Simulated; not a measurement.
# Br4Ti2, PBE: a self-consistent calculation at fixed positions

Program: an electronic-structure code (development build), plane waves with its own PAW datasets. The cell is a known structure type with other elements put in, then strained and with its atoms displaced. It was generated, and needn't be a real material.

## Input

Lengths are in Å, energies in eV and positions fractional. Keys for the starting density, mixing and convergence are left out.

```yaml
crystal:
  lattice:
    - [3.609299, -0.051022, 0.013523]
    - [1.894605, -6.449137, -0.07985]
    - [-0.021249, -0.077194, -5.684223]
  atoms:
    - { symbol: Br, position: [0.40109, 0.141829, 0.867313] }
    - { symbol: Br, position: [0.578959, 0.849483, 0.391834] }
    - { symbol: Br, position: [0.301662, 0.386981, 0.189261] }
    - { symbol: Br, position: [0.704251, 0.617027, 0.737029] }
    - { symbol: Ti, position: [0.117094, 0.807915, 0.984742] }
    - { symbol: Ti, position: [0.893674, 0.19569, 0.48256] }
kpoints:
  mp_grid: { grid: [5, 3, 3], shift: [0.0, 0.0, 0.5] }
magnetization:
  spin_polarized: false
scf:
  occupations: { method: fermi_dirac }
  lower_state_search: "off"
hamiltonian:
  pseudopotentials: { kind: paw }
  xc: pbe
basis:
  ecutwfc: 420
```

## Result

- Free energy: -16132.7663 eV per cell, -2688.7944 eV per atom (its zero depends on the PAW datasets)
- Energy extrapolated to zero smearing: -16132.6807 eV per cell
- Valence electrons: 52
- k-points at the start of the run: 23
- Spin: not polarised

Electrons near each atom are the smooth valence density's integral over a sphere (radii in Å: Br 1.40, Ti 1.40). The spheres may overlap, only waves up to 11 Å⁻¹ are summed, and the values aren't ionic charges.

| Atom | Electrons |
|---|---|
| Br 1 | 6.23 |
| Br 2 | 6.20 |
| Br 3 | 6.22 |
| Br 4 | 6.26 |
| Ti 5 | 10.63 |
| Ti 6 | 10.56 |

Long-wave Fourier components of the smooth valence density, as its integral over the cell times exp(-iG·r), in electrons:

| h k l | d, Å | Re | Im |
|---|---|---|---|
| 0 1 0 | 6.420 | 5.59 | 0.23 |
| 0 0 1 | 5.683 | 1.03 | 0.81 |
| 0 1 1 | 4.314 | -3.64 | 10.7 |
| 0 1 -1 | 4.199 | 1.65 | 10.1 |
| 1 1 0 | 3.499 | 4.40 | -1.17 |
| 1 0 0 | 3.448 | 4.09 | -0.79 |
| 0 2 0 | 3.210 | -12.4 | 0.13 |
| 1 1 -1 | 2.980 | -2.68 | 10.3 |
| 1 1 1 | 2.979 | 3.07 | 8.90 |
| 1 0 -1 | 2.968 | 1.88 | -12.3 |
| 1 0 1 | 2.929 | -2.20 | -12.5 |
| 0 0 2 | 2.841 | 9.37 | 5.80 |
| 0 2 1 | 2.828 | 7.87 | 6.65 |
| 1 2 0 | 2.798 | 0.83 | -0.26 |

This state isn't known to be the ground state.
